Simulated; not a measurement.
# B4Ir4Ca2, a composed functional: a self-consistent calculation at fixed positions

Program: an electronic-structure code (development build), plane waves with its own PAW datasets. The cell is strained, with displaced atoms. It was generated, and needn't be a real material.

## Input

Lengths are in Å, energies in eV and positions fractional. Keys for the starting density, mixing and convergence are left out.

```yaml
crystal:
  lattice:
    - [0.046992, 4.614382, 2.891698]
    - [0.02726, -4.618791, 2.898643]
    - [5.381046, 0.013637, -2.827406]
  atoms:
    - { symbol: B, position: [0.330902, 0.667106, 0.989136] }
    - { symbol: B, position: [0.710282, 0.338842, 0.9429] }
    - { symbol: B, position: [0.459725, 0.545623, 0.490212] }
    - { symbol: B, position: [0.097854, 0.92793, 0.495421] }
    - { symbol: Ir, position: [0.329955, 0.333213, 0.724621] }
    - { symbol: Ir, position: [0.612678, 0.702688, 0.293812] }
    - { symbol: Ir, position: [0.388707, 0.865585, 0.779797] }
    - { symbol: Ir, position: [0.087343, 0.592776, 0.193468] }
    - { symbol: Ca, position: [0.021749, 0.012767, 0.994673] }
    - { symbol: Ca, position: [0.782323, 0.243563, 0.519659] }
kpoints:
  mp_grid: { grid: [2, 2, 2], shift: [0, 0, 0] }
magnetization:
  spin_polarized: false
scf:
  occupations: { method: methfessel_paxton, width: 0.2466 }
hamiltonian:
  pseudopotentials: { kind: paw }
  xc: { preset: r2scan0, exx: 0.272 }
basis:
  ecutwfc: 500
```

## Result

The hybrid ran on the mesh above. Its free energy and density were then corrected to a 4×4×4 mesh, by adding the change that an r2SCAN run showed between the two meshes.

- Free energy: -52050.7133 eV per cell, -5205.0713 eV per atom (its zero depends on the PAW datasets)
- Valence electrons: 100
- k-points at the start of the run: 8
- Spin: not polarised

Electrons near each atom are the smooth valence density's integral over a sphere (radii in Å: B 1.15, Ir 1.40, Ca 1.40). The spheres may overlap, only waves up to 11 Å⁻¹ are summed, and the values aren't ionic charges.

| Atom | Electrons |
|---|---|
| B 1 | 3.80 |
| B 2 | 3.24 |
| B 3 | 3.35 |
| B 4 | 3.19 |
| Ir 5 | 16.66 |
| Ir 6 | 16.72 |
| Ir 7 | 16.51 |
| Ir 8 | 16.62 |
| Ca 9 | 8.49 |
| Ca 10 | 8.65 |

Long-wave Fourier components of the smooth valence density, as the integral over the cell of the density times exp(-iG·r), in electrons:

| h k l | d, Å | Re | Im |
|---|---|---|---|
| 0 0 1 | 5.417 | 1.40 | 3.04 |
| 1 -1 0 | 4.617 | -1.54 | 9.87 |
| 1 0 0 | 4.506 | -8.43 | -13.8 |
| 0 1 0 | 4.503 | -7.40 | 12.1 |
| 0 1 -1 | 4.439 | -17.1 | -8.00 |
| 1 0 -1 | 4.426 | -9.74 | 5.97 |
| 1 -1 1 | 3.521 | 1.24 | -2.09 |
| 1 -1 -1 | 3.506 | -6.43 | -3.07 |
| 1 0 1 | 2.941 | 23.0 | -20.8 |
| 0 1 1 | 2.936 | 20.1 | 18.3 |
| 1 1 -1 | 2.894 | -0.94 | -1.63 |
| 0 1 -2 | 2.882 | 19.1 | -22.4 |
| 1 0 -2 | 2.875 | 22.8 | 26.2 |
| 0 0 2 | 2.708 | -16.6 | -0.57 |

This state isn't known to be the ground state.
